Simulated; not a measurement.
# Li2Cl8Gd2, PBE: a self-consistent calculation at fixed positions

Program: an electronic-structure code (development build), plane waves with its own PAW datasets. The cell is strained, with displaced atoms. It was generated, and needn't be a real material.

## Input

Lengths are in Å, energies in eV and positions fractional. Keys for the starting density, mixing and convergence are left out.

```yaml
crystal:
  lattice:
    - [-0.016617, 6.538025, 0.053406]
    - [6.49472, -0.016617, 0.071855]
    - [3.165879, 3.206318, -6.56526]
  atoms:
    - { symbol: Li, position: [0.34729, 0.079012, 0.792389] }
    - { symbol: Li, position: [0.641157, 0.895158, 0.268869] }
    - { symbol: Cl, position: [0.879657, 0.617355, 0.131076] }
    - { symbol: Cl, position: [0.208244, 0.040646, 0.55626] }
    - { symbol: Cl, position: [0.582418, 0.255526, 0.054035] }
    - { symbol: Cl, position: [0.761542, 0.348392, 0.647266] }
    - { symbol: Cl, position: [0.131341, 0.336794, 0.913216] }
    - { symbol: Cl, position: [0.816605, 0.985697, 0.428008] }
    - { symbol: Cl, position: [0.500428, 0.743504, 0.952599] }
    - { symbol: Cl, position: [0.244042, 0.606176, 0.427135] }
    - { symbol: Gd, position: [0.879649, 0.635924, 0.761554] }
    - { symbol: Gd, position: [0.127517, 0.396616, 0.228803] }
kpoints:
  mp_grid: { grid: [3, 3, 3], shift: [0.0, 0.0, 0.0] }
magnetization:
  spin_polarized: false
scf:
  occupations: { method: fermi_dirac }
  lower_state_search: "off"
hamiltonian:
  pseudopotentials: { kind: paw }
  xc: pbe
basis:
  ecutwfc: 420
```

## Result

- Free energy: -27718.1113 eV per cell, -2309.8426 eV per atom (its zero depends on the PAW datasets)
- Energy extrapolated to zero smearing: -27717.2952 eV per cell
- Valence electrons: 98
- k-points at the start of the run: 14
- Spin: not polarised

Electrons near each atom are the smooth valence density's integral over a sphere (radii in Å: Li 1.40, Cl 1.28, Gd 1.40). The spheres may overlap, only waves up to 11 Å⁻¹ are summed, and the values aren't ionic charges.

| Atom | Electrons |
|---|---|
| Li 1 | 2.53 |
| Li 2 | 2.66 |
| Cl 3 | 6.35 |
| Cl 4 | 6.23 |
| Cl 5 | 6.25 |
| Cl 6 | 6.23 |
| Cl 7 | 6.27 |
| Cl 8 | 6.26 |
| Cl 9 | 6.29 |
| Cl 10 | 6.23 |
| Gd 11 | 15.76 |
| Gd 12 | 15.84 |

Long-wave Fourier components of the smooth valence density, as its integral over the cell times exp(-iG·r), in electrons:

| h k l | d, Å | Re | Im |
|---|---|---|---|
| 0 0 1 | 6.626 | 4.02 | 0.09 |
| 1 0 0 | 5.901 | 20.3 | 1.75 |
| 0 1 0 | 5.883 | -22.1 | -0.74 |
| 1 0 1 | 5.825 | -20.2 | 2.01 |
| 0 1 1 | 5.781 | -22.0 | 0.54 |
| 1 -1 0 | 4.619 | -5.42 | 1.68 |
| 1 1 1 | 4.595 | -0.69 | -1.57 |
| 1 1 0 | 3.825 | -27.1 | 1.51 |
| 1 -1 1 | 3.797 | 26.3 | 1.21 |
| 1 -1 -1 | 3.782 | -26.9 | -1.88 |
| 1 1 2 | 3.728 | 23.2 | -2.42 |
| 0 1 -1 | 3.691 | -1.43 | -3.51 |
| 1 0 -1 | 3.688 | 6.76 | 2.43 |
| 1 0 2 | 3.632 | -12.1 | -6.59 |

This state isn't known to be the ground state.
